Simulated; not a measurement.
# Cu2Te2, LDA: a self-consistent calculation at fixed positions

Program: an electronic-structure code (development build), plane waves with its own PAW datasets. The cell is a known structure type with other elements put in, at an estimated volume. It was generated, and needn't be a real material.

## Input

Lengths are in Å, energies in eV and positions fractional. Keys for the starting density, mixing and convergence are left out.

```yaml
crystal:
  lattice:
    - [2.81686408, 2.81686408, 0.0]
    - [-2.81686408, 2.81686408, 0.0]
    - [0.0, 0.0, 5.63372816]
  atoms:
    - { symbol: Cu, position: [0.0, 0.0, 0.0], spin: 1.0 }
    - { symbol: Cu, position: [0.5, 0.5, 0.5], spin: 1.0 }
    - { symbol: Te, position: [0.0, 0.0, 0.5] }
    - { symbol: Te, position: [0.5, 0.5, 0.0] }
kpoints:
  mp_grid: { grid: [5, 5, 3], shift: [0.0, 0.0, 0.0] }
magnetization:
  spin_polarized: true
scf:
  occupations: { method: gaussian, width: 0.0972 }
hamiltonian:
  pseudopotentials: { kind: paw }
  xc: lda
basis:
  ecutwfc: 420
```

## Result

- Free energy: -26765.1689 eV per cell, -6691.2922 eV per atom (its zero depends on the PAW datasets)
- Energy extrapolated to zero smearing: -26765.1558 eV per cell
- Valence electrons: 70
- k-points at the start of the run: 12
- Spin: collinear, with every site's spin moment under 0.01 μB

Electrons near each atom are the smooth valence density's integral over a sphere (radii in Å: Cu 1.40, Te 1.40). The spheres may overlap, only waves up to 11 Å⁻¹ are summed, and the values aren't ionic charges.

| Atom | Electrons |
|---|---|
| Cu 1 | 18.26 |
| Cu 2 | 18.26 |
| Te 3 | 14.05 |
| Te 4 | 14.05 |

Long-wave Fourier components of the smooth valence density, as the integral over the cell of the density times exp(-iG·r), in electrons:

| h k l | d, Å | Re | Im |
|---|---|---|---|
| 0 1 1 | 3.253 | 10.1 | 0.00 |
| 0 1 -1 | 3.253 | 10.1 | 0.00 |
| 1 0 1 | 3.253 | 10.1 | 0.00 |
| 1 0 -1 | 3.253 | 10.1 | 0.00 |
| 0 0 2 | 2.817 | 45.8 | 0.00 |
| 1 1 0 | 2.817 | 45.8 | 0.00 |
| 1 -1 0 | 2.817 | 45.8 | 0.00 |
| 0 2 0 | 1.992 | 34.6 | 0.00 |
| 1 1 2 | 1.992 | 34.6 | 0.00 |
| 1 1 -2 | 1.992 | 34.6 | 0.00 |
| 1 -1 2 | 1.992 | 34.6 | 0.00 |
| 1 -1 -2 | 1.992 | 34.6 | 0.00 |
| 2 0 0 | 1.992 | 34.6 | 0.00 |
| 0 1 3 | 1.699 | 10.3 | 0.00 |

This state isn't known to be the ground state.
